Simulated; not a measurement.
# O9P3KRh, PBE: a self-consistent calculation at fixed positions

Program: an electronic-structure code (development build), plane waves with its own PAW datasets. The cell is a known structure type with other elements put in, then strained and with its atoms displaced. It was generated, and needn't be a real material.

## Input

Lengths are in Å, energies in eV and positions fractional. Keys for the starting density, mixing and convergence are left out.

```yaml
crystal:
  lattice:
    - [5.064565, 2.93845, 2.341883]
    - [-5.104602, 3.006784, 2.343151]
    - [0.039161, -5.906016, 2.293365]
  atoms:
    - { symbol: O, position: [0.639563, 0.899303, 0.94029] }
    - { symbol: O, position: [0.940641, 0.638367, 0.898478] }
    - { symbol: O, position: [0.906462, 0.941538, 0.636069] }
    - { symbol: P, position: [0.482729, 0.029201, 0.893015] }
    - { symbol: P, position: [0.895189, 0.484685, 0.027527] }
    - { symbol: P, position: [0.028777, 0.89822, 0.47565] }
    - { symbol: O, position: [0.271388, 0.872738, 0.622609] }
    - { symbol: O, position: [0.626209, 0.273243, 0.870709] }
    - { symbol: O, position: [0.871484, 0.622381, 0.27745] }
    - { symbol: K, position: [0.4912, 0.489128, 0.489631] }
    - { symbol: O, position: [0.367122, 0.103894, 0.069] }
    - { symbol: O, position: [0.063706, 0.359983, 0.097217] }
    - { symbol: O, position: [0.10158, 0.066546, 0.362113] }
    - { symbol: Rh, position: [0.999879, 0.000385, 0.995534] }
kpoints:
  mp_grid: { grid: [4, 3, 4], shift: [0.5, 0.0, 0.0] }
magnetization:
  spin_polarized: false
scf:
  occupations: { method: fermi_dirac }
  lower_state_search: "off"
hamiltonian:
  pseudopotentials: { kind: paw }
  xc: pbe
basis:
  ecutwfc: 420
```

## Result

- Free energy: -15317.6501 eV per cell, -1094.1179 eV per atom (its zero depends on the PAW datasets)
- Energy extrapolated to zero smearing: -15317.5505 eV per cell
- Valence electrons: 95
- k-points at the start of the run: 24
- Spin: not polarised

Electrons near each atom are the smooth valence density's integral over a sphere (radii in Å: O 0.95, P 1.39, K 1.40, Rh 1.40). The spheres may overlap, only waves up to 11 Å⁻¹ are summed, and the values aren't ionic charges.

| Atom | Electrons |
|---|---|
| O 1 | 5.93 |
| O 2 | 5.93 |
| O 3 | 5.98 |
| P 4 | 9.36 |
| P 5 | 9.36 |
| P 6 | 9.73 |
| O 7 | 6.03 |
| O 8 | 6.01 |
| O 9 | 6.01 |
| K 10 | 7.83 |
| O 11 | 5.88 |
| O 12 | 5.88 |
| O 13 | 5.91 |
| Rh 14 | 16.50 |

Long-wave Fourier components of the smooth valence density, as its integral over the cell times exp(-iG·r), in electrons:

| h k l | d, Å | Re | Im |
|---|---|---|---|
| 0 1 0 | 5.501 | 21.1 | 2.44 |
| 1 0 0 | 5.476 | 21.2 | 2.88 |
| 0 0 1 | 5.457 | 20.8 | 3.09 |
| 0 1 -1 | 5.145 | 16.4 | -17.9 |
| 1 0 -1 | 5.086 | 16.3 | 17.0 |
| 1 -1 0 | 5.084 | 16.6 | -17.8 |
| 1 1 -1 | 3.764 | -7.55 | -6.84 |
| 1 -1 1 | 3.735 | -7.47 | -5.81 |
| 1 -1 -1 | 3.705 | -7.35 | 6.87 |
| 1 1 0 | 3.260 | 4.62 | -0.62 |
| 1 0 1 | 3.241 | 4.24 | 0.25 |
| 0 1 1 | 3.236 | 4.23 | -0.54 |
| 0 2 -1 | 3.042 | 12.7 | -0.94 |
| 0 1 -2 | 3.020 | 11.3 | 0.80 |

This state isn't known to be the ground state.
